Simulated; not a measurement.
# Pd3Tl3Nd3, PBE: a self-consistent calculation at fixed positions

Program: an electronic-structure code (development build), plane waves with its own PAW datasets. The cell matches entry 1523609 of the Crystallography Open Database, at 1.005 times its volume per atom.

## Input

Lengths are in Å, energies in eV and positions fractional. Keys for the starting density, mixing and convergence are left out.

```yaml
crystal:
  lattice:
    - [3.912051, 6.775871, 0.0]
    - [-3.912051, 6.775871, 0.0]
    - [0.0, 0.0, 3.909047]
  atoms:
    - { symbol: Pd, position: [0.0, 0.0, 0.5] }
    - { symbol: Tl, position: [0.245, 0.755, 0.0] }
    - { symbol: Tl, position: [0.755, 0.0, 0.0] }
    - { symbol: Tl, position: [0.0, 0.245, 0.0] }
    - { symbol: Nd, position: [0.585, 0.415, 0.5] }
    - { symbol: Nd, position: [0.415, 0.0, 0.5] }
    - { symbol: Nd, position: [0.0, 0.585, 0.5] }
    - { symbol: Pd, position: [0.3333, 0.3334, 0.0] }
    - { symbol: Pd, position: [0.6667, 0.6666, 0.0] }
kpoints:
  mp_grid: { grid: [3, 3, 5], shift: [0.0, 0.0, 0.0] }
magnetization:
  spin_polarized: false
scf:
  occupations: { method: fermi_dirac }
  lower_state_search: "off"
hamiltonian:
  pseudopotentials: { kind: paw }
  xc: pbe
basis:
  ecutwfc: 420
```

## Result

- Free energy: -77244.5632 eV per cell, -8582.7292 eV per atom (its zero depends on the PAW datasets)
- Energy extrapolated to zero smearing: -77243.6323 eV per cell
- Valence electrons: 135
- k-points at the start of the run: 12
- Spin: not polarised

Electrons near each atom are the smooth valence density's integral over a sphere (radii in Å: Pd 1.40, Tl 1.40, Nd 1.40). The spheres may overlap, only waves up to 11 Å⁻¹ are summed, and the values aren't ionic charges.

| Atom | Electrons |
|---|---|
| Pd 1 | 17.45 |
| Tl 2 | 11.45 |
| Tl 3 | 11.45 |
| Tl 4 | 11.45 |
| Nd 5 | 11.53 |
| Nd 6 | 11.53 |
| Nd 7 | 11.53 |
| Pd 8 | 17.30 |
| Pd 9 | 17.30 |

Long-wave Fourier components of the smooth valence density, as its integral over the cell times exp(-iG·r), in electrons:

| h k l | d, Å | Re | Im |
|---|---|---|---|
| 0 1 0 | 6.776 | 3.52 | 0.00 |
| 1 1 0 | 6.776 | 3.54 | 0.00 |
| 1 0 0 | 6.776 | 3.54 | 0.00 |
| 1 2 0 | 3.912 | 22.6 | 0.69 |
| 1 -1 0 | 3.912 | 22.6 | 0.69 |
| 2 1 0 | 3.912 | 22.6 | -0.69 |
| 0 0 1 | 3.909 | 14.3 | 0.00 |
| 0 2 0 | 3.388 | 6.97 | 0.00 |
| 2 2 0 | 3.388 | 6.95 | 0.00 |
| 2 0 0 | 3.388 | 6.95 | 0.00 |
| 0 1 1 | 3.386 | -11.8 | 0.00 |
| 0 1 -1 | 3.386 | -11.8 | 0.00 |
| 1 1 1 | 3.386 | -11.8 | 0.00 |
| 1 1 -1 | 3.386 | -11.8 | 0.00 |

This state isn't known to be the ground state.
